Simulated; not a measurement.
# Zn2S2, r2SCAN: a self-consistent calculation at fixed positions

Program: an electronic-structure code (development build), plane waves with its own PAW datasets. The cell is a crystal's, with a point defect. It was generated, and needn't be a real material.

## Input

Lengths are in Å, energies in eV and positions fractional. Keys for the starting density, mixing and convergence are left out.

```yaml
crystal:
  lattice:
    - [-5.289233, 2.481911, 2.411018]
    - [2.719148, -0.165197, 2.725278]
    - [2.685752, 2.695984, -0.131801]
  atoms:
    - { symbol: Zn, position: [0.989735, 0.013581, 0.009194] }
    - { symbol: S, position: [0.510028, 0.489935, 0.480499] }
    - { symbol: S, position: [0.131043, 0.326689, 0.381095] }
    - { symbol: Zn, position: [0.617442, 0.892618, 0.854815] }
kpoints:
  mp_grid: { grid: [3, 5, 5], shift: [0.0, 0.0, 0.0] }
magnetization:
  spin_polarized: false
scf:
  occupations: { method: gaussian, width: 0.0105 }
  lower_state_search: "off"
hamiltonian:
  pseudopotentials: { kind: paw }
  xc: r2scan
basis:
  ecutwfc: 500
```

## Result

- Free energy: -8463.2805 eV per cell, -2115.8201 eV per atom (its zero depends on the PAW datasets)
- Energy extrapolated to zero smearing: -8463.2805 eV per cell
- Valence electrons: 36
- k-points at the start of the run: 38
- Spin: not polarised

Electrons near each atom are the smooth valence density's integral over a sphere (radii in Å: Zn 1.40, S 1.32). The spheres may overlap, only waves up to 11 Å⁻¹ are summed, and the values aren't ionic charges.

| Atom | Electrons |
|---|---|
| Zn 1 | 11.71 |
| S 2 | 5.47 |
| S 3 | 5.55 |
| Zn 4 | 11.61 |

Long-wave Fourier components of the smooth valence density, as its integral over the cell times exp(-iG·r), in electrons:

| h k l | d, Å | Re | Im |
|---|---|---|---|
| 1 0 0 | 5.819 | 1.31 | 4.79 |
| 0 1 0 | 3.364 | 11.4 | 1.89 |
| 0 0 1 | 3.339 | 9.11 | 4.08 |
| 1 -1 0 | 3.251 | 11.3 | 12.5 |
| 1 -1 -1 | 3.224 | 9.20 | 7.60 |
| 1 0 -1 | 3.198 | 12.2 | 12.2 |
| 0 1 1 | 2.995 | 10.0 | 10.2 |
| 2 0 0 | 2.909 | 11.2 | -9.95 |
| 2 -1 -1 | 2.672 | -0.28 | 1.73 |
| 1 0 1 | 2.666 | 0.09 | -0.91 |
| 1 1 0 | 2.661 | 0.09 | -0.11 |
| 2 -1 0 | 2.501 | 3.03 | -3.54 |
| 2 0 -1 | 2.462 | 1.40 | -1.99 |
| 1 1 1 | 2.320 | 1.64 | -4.79 |

This state isn't known to be the ground state.
